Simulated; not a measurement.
# HgO2K2, PBE0: a self-consistent calculation at fixed positions

Program: an electronic-structure code (development build), plane waves with its own PAW datasets. The cell matches entry 1540108 of the Crystallography Open Database, at 1.044 times its volume per atom.

## Input

Lengths are in Å, energies in eV and positions fractional. Keys for the starting density, mixing and convergence are left out.

```yaml
crystal:
  lattice:
    - [0.0, 3.976364, 0.0]
    - [3.976364, 0.0, 0.0]
    - [1.988182, 1.988182, -7.087464]
  atoms:
    - { symbol: Hg, position: [0.0, 0.0, 0.0] }
    - { symbol: O, position: [0.1399, 0.1399, 0.7202] }
    - { symbol: O, position: [0.8601, 0.8601, 0.2798] }
    - { symbol: K, position: [0.3302, 0.3302, 0.3396] }
    - { symbol: K, position: [0.6698, 0.6698, 0.6604] }
kpoints:
  mp_grid: { grid: [3, 3, 2], shift: [0, 0, 0] }
magnetization:
  spin_polarized: false
scf:
  occupations: { method: fermi_dirac, width: 0.0811 }
hamiltonian:
  pseudopotentials: { kind: paw }
  xc: pbe0
basis:
  ecutwfc: 420
```

## Result

The hybrid ran on the mesh above. Its free energy and density were then corrected to a 5×5×3 mesh, by adding the change that a PBE run showed between the two meshes.

- Free energy: -18026.3018 eV per cell, -3605.2604 eV per atom (its zero depends on the PAW datasets)
- Valence electrons: 50
- k-points at the start of the run: 8
- Spin: not polarised

Electrons near each atom are the smooth valence density's integral over a sphere (radii in Å: Hg 1.40, O 0.95, K 1.40). The spheres may overlap, only waves up to 11 Å⁻¹ are summed, and the values aren't ionic charges.

| Atom | Electrons |
|---|---|
| Hg 1 | 18.85 |
| O 2 | 5.61 |
| O 3 | 5.61 |
| K 4 | 7.86 |
| K 5 | 7.86 |

Long-wave Fourier components of the smooth valence density, as its integral over the cell times exp(-iG·r), in electrons:

| h k l | d, Å | Re | Im |
|---|---|---|---|
| 0 0 1 | 7.088 | 7.48 | 0.00 |
| 0 1 0 | 3.829 | 15.5 | 0.00 |
| 0 1 1 | 3.829 | 15.5 | 0.00 |
| 1 0 0 | 3.829 | 15.5 | 0.00 |
| 1 0 1 | 3.829 | 15.5 | 0.00 |
| 0 0 2 | 3.544 | -0.57 | 0.00 |
| 0 1 2 | 3.042 | 14.8 | 0.00 |
| 0 1 -1 | 3.042 | 14.8 | 0.00 |
| 1 0 2 | 3.042 | 14.8 | 0.00 |
| 1 0 -1 | 3.042 | 14.8 | 0.00 |
| 1 1 1 | 2.812 | 29.9 | 0.00 |
| 1 -1 0 | 2.812 | 29.9 | 0.00 |
| 1 1 0 | 2.614 | 4.70 | 0.00 |
| 1 1 2 | 2.614 | 4.70 | 0.00 |

This state isn't known to be the ground state.
